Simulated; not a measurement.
# ScSr2Fe2Cl2O5, PBE: a self-consistent calculation at fixed positions

Program: an electronic-structure code (development build), plane waves with its own PAW datasets. The cell is a crystal's, with a point defect. It was generated, and needn't be a real material.

## Input

Lengths are in Å, energies in eV and positions fractional. Keys for the starting density, mixing and convergence are left out.

```yaml
crystal:
  lattice:
    - [0.013061, 3.896729, 0.004182]
    - [3.907345, 0.013061, -0.002949]
    - [1.969101, 1.942279, -11.884524]
  atoms:
    - { symbol: Sc, position: [0.484779, 0.49482, 0.997881] }
    - { symbol: Sr, position: [0.3566, 0.38139, 0.315941] }
    - { symbol: Sr, position: [0.6697, 0.680694, 0.679718] }
    - { symbol: Fe, position: [0.085768, 0.092023, 0.842159] }
    - { symbol: Fe, position: [0.947474, 0.882281, 0.159966] }
    - { symbol: Cl, position: [0.22716, 0.198411, 0.585616] }
    - { symbol: Cl, position: [0.781484, 0.768372, 0.413586] }
    - { symbol: O, position: [0.993849, 0.029415, 0.991359] }
    - { symbol: O, position: [0.594569, 0.091625, 0.822704] }
    - { symbol: O, position: [0.058097, 0.566582, 0.807706] }
    - { symbol: O, position: [0.409563, 0.936599, 0.180809] }
    - { symbol: O, position: [0.932662, 0.42354, 0.176161] }
kpoints:
  mp_grid: { grid: [5, 5, 2], shift: [0.0, 0.0, 0.0] }
magnetization:
  spin_polarized: false
scf:
  occupations: { method: fermi_dirac }
  lower_state_search: "off"
hamiltonian:
  pseudopotentials: { kind: paw }
  xc: pbe
basis:
  ecutwfc: 420
```

## Result

- Free energy: -23189.8766 eV per cell, -1932.4897 eV per atom (its zero depends on the PAW datasets)
- Energy extrapolated to zero smearing: -23189.6618 eV per cell
- Valence electrons: 107
- k-points at the start of the run: 26
- Spin: not polarised

Electrons near each atom are the smooth valence density's integral over a sphere (radii in Å: Sc 1.40, Sr 1.40, Fe 1.40, Cl 1.28, O 0.95). The spheres may overlap, only waves up to 11 Å⁻¹ are summed, and the values aren't ionic charges.

| Atom | Electrons |
|---|---|
| Sc 1 | 9.04 |
| Sr 2 | 8.13 |
| Sr 3 | 8.14 |
| Fe 4 | 16.67 |
| Fe 5 | 16.44 |
| Cl 6 | 6.29 |
| Cl 7 | 6.29 |
| O 8 | 5.63 |
| O 9 | 5.64 |
| O 10 | 5.66 |
| O 11 | 5.64 |
| O 12 | 5.67 |

Long-wave Fourier components of the smooth valence density, as its integral over the cell times exp(-iG·r), in electrons:

| h k l | d, Å | Re | Im |
|---|---|---|---|
| 0 0 1 | 11.885 | 23.8 | 0.40 |
| 0 0 2 | 5.943 | -16.7 | 0.13 |
| 0 0 3 | 3.962 | -20.4 | 0.99 |
| 0 1 1 | 3.857 | 19.2 | 0.67 |
| 0 1 0 | 3.855 | 12.5 | 1.00 |
| 1 0 0 | 3.847 | 16.5 | -2.04 |
| 1 0 1 | 3.844 | 14.8 | -1.60 |
| 0 1 2 | 3.506 | 8.91 | -2.45 |
| 0 1 -1 | 3.502 | 0.31 | -4.29 |
| 1 0 -1 | 3.500 | 8.05 | -1.86 |
| 1 0 2 | 3.494 | -0.13 | -1.11 |
| 0 1 3 | 3.021 | -13.4 | 2.49 |
| 1 0 -2 | 3.017 | -14.1 | 1.54 |
| 0 1 -2 | 3.016 | -17.0 | -2.16 |

This state isn't known to be the ground state.
